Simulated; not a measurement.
# PbTl3, PBE: a self-consistent calculation at fixed positions

Program: an electronic-structure code (development build), plane waves with its own PAW datasets. The cell is a known structure type with other elements put in, then strained and with its atoms displaced. It was generated, and needn't be a real material.

## Input

Lengths are in Å, energies in eV and positions fractional. Keys for the starting density, mixing and convergence are left out.

```yaml
crystal:
  lattice:
    - [4.626978, 0.128373, 0.027179]
    - [0.128373, 5.06897, 0.071205]
    - [0.027179, 0.071205, 4.909545]
  atoms:
    - { symbol: Pb, position: [0.999654, 0.966238, 0.006062] }
    - { symbol: Tl, position: [0.993396, 0.521274, 0.535017] }
    - { symbol: Tl, position: [0.420638, 0.94663, 0.507868] }
    - { symbol: Tl, position: [0.468199, 0.547851, 0.009287] }
kpoints:
  mp_grid: { grid: [4, 4, 4], shift: [0.0, 0.5, 0.0] }
magnetization:
  spin_polarized: false
scf:
  occupations: { method: fermi_dirac }
  lower_state_search: "off"
hamiltonian:
  pseudopotentials: { kind: paw }
  xc: pbe
basis:
  ecutwfc: 420
```

## Result

- Free energy: -46238.0134 eV per cell, -11559.5033 eV per atom (its zero depends on the PAW datasets)
- Energy extrapolated to zero smearing: -46237.9740 eV per cell
- Valence electrons: 53
- k-points at the start of the run: 32
- Spin: not polarised

Electrons near each atom are the smooth valence density's integral over a sphere (radii in Å: Pb 1.40, Tl 1.40). The spheres may overlap, only waves up to 11 Å⁻¹ are summed, and the values aren't ionic charges.

| Atom | Electrons |
|---|---|
| Pb 1 | 12.01 |
| Tl 2 | 11.28 |
| Tl 3 | 11.32 |
| Tl 4 | 11.31 |

Long-wave Fourier components of the smooth valence density, as its integral over the cell times exp(-iG·r), in electrons:

| h k l | d, Å | Re | Im |
|---|---|---|---|
| 0 1 0 | 5.062 | 0.51 | 9.95 |
| 0 0 1 | 4.908 | 0.98 | 1.68 |
| 1 0 0 | 4.622 | 2.07 | -6.10 |
| 0 1 1 | 3.574 | 0.82 | -0.74 |
| 1 1 0 | 3.507 | 3.04 | -4.16 |
| 0 1 -1 | 3.475 | 1.12 | 1.72 |
| 1 0 1 | 3.382 | 0.01 | 3.35 |
| 1 0 -1 | 3.348 | -0.04 | 0.39 |
| 1 -1 0 | 3.327 | -0.34 | -0.63 |
| 1 1 1 | 2.891 | 24.6 | 2.85 |
| 1 1 -1 | 2.817 | 23.6 | 7.24 |
| 1 -1 -1 | 2.768 | 24.0 | 5.90 |
| 1 -1 1 | 2.740 | 24.5 | 1.42 |
| 0 2 0 | 2.531 | 19.9 | 1.36 |

This state isn't known to be the ground state.
